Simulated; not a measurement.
# Cs2Cr2Te6, PBE: a self-consistent calculation at fixed positions

Program: an electronic-structure code (development build), plane waves with its own PAW datasets. The cell is a known structure type with other elements put in, at an estimated volume. It was generated, and needn't be a real material.

## Input

Lengths are in Å, energies in eV and positions fractional. Keys for the starting density, mixing and convergence are left out.

```yaml
crystal:
  lattice:
    - [3.792115, 6.568136, 0.0]
    - [-3.792115, 6.568136, 0.0]
    - [0.0, 0.0, 6.505547]
  atoms:
    - { symbol: Cs, position: [0.3333, 0.3334, 0.75] }
    - { symbol: Cs, position: [0.6666, 0.6667, 0.25] }
    - { symbol: Cr, position: [0.0, 0.0, 0.0014] }
    - { symbol: Cr, position: [0.0, 0.0, 0.5014] }
    - { symbol: Te, position: [0.1572, 0.6856, 0.2772] }
    - { symbol: Te, position: [0.3144, 0.8428, 0.7772] }
    - { symbol: Te, position: [0.1572, 0.1572, 0.2772] }
    - { symbol: Te, position: [0.8428, 0.3144, 0.7772] }
    - { symbol: Te, position: [0.6856, 0.1572, 0.2772] }
    - { symbol: Te, position: [0.8428, 0.8428, 0.7772] }
kpoints:
  mp_grid: { grid: [3, 3, 3], shift: [0.0, 0.0, 0.5] }
magnetization:
  spin_polarized: false
scf:
  occupations: { method: fermi_dirac, width: 0.017 }
  lower_state_search: "off"
hamiltonian:
  pseudopotentials: { kind: paw }
  xc: pbe
basis:
  ecutwfc: 420
```

## Result

- Free energy: -59979.2860 eV per cell, -5997.9286 eV per atom (its zero depends on the PAW datasets)
- Energy extrapolated to zero smearing: -59979.2759 eV per cell
- Valence electrons: 142
- k-points at the start of the run: 10
- Spin: not polarised

Electrons near each atom are the smooth valence density's integral over a sphere (radii in Å: Cs 1.40, Cr 1.40, Te 1.40). The spheres may overlap, only waves up to 11 Å⁻¹ are summed, and the values aren't ionic charges.

| Atom | Electrons |
|---|---|
| Cs 1 | 6.69 |
| Cs 2 | 6.69 |
| Cr 3 | 13.53 |
| Cr 4 | 13.53 |
| Te 5 | 14.13 |
| Te 6 | 14.13 |
| Te 7 | 14.13 |
| Te 8 | 14.13 |
| Te 9 | 14.13 |
| Te 10 | 14.13 |

Long-wave Fourier components of the smooth valence density, as its integral over the cell times exp(-iG·r), in electrons:

| h k l | d, Å | Re | Im |
|---|---|---|---|
| 1 1 0 | 6.568 | 38.4 | 0.00 |
| 0 1 0 | 6.568 | 38.4 | 0.00 |
| 1 0 0 | 6.568 | 38.4 | 0.00 |
| 1 1 1 | 4.622 | 9.05 | -3.18 |
| 1 1 -1 | 4.622 | -9.05 | -3.18 |
| 0 1 1 | 4.622 | -9.06 | 3.18 |
| 0 1 -1 | 4.622 | 9.06 | 3.19 |
| 1 0 1 | 4.622 | -9.06 | 3.19 |
| 1 0 -1 | 4.622 | 9.06 | 3.18 |
| 1 2 0 | 3.792 | 8.25 | 0.00 |
| 2 1 0 | 3.792 | 8.25 | 0.00 |
| 1 -1 0 | 3.792 | 8.25 | 0.01 |
| 2 2 0 | 3.284 | -13.6 | 0.00 |
| 0 2 0 | 3.284 | -13.6 | 0.00 |

This state isn't known to be the ground state.
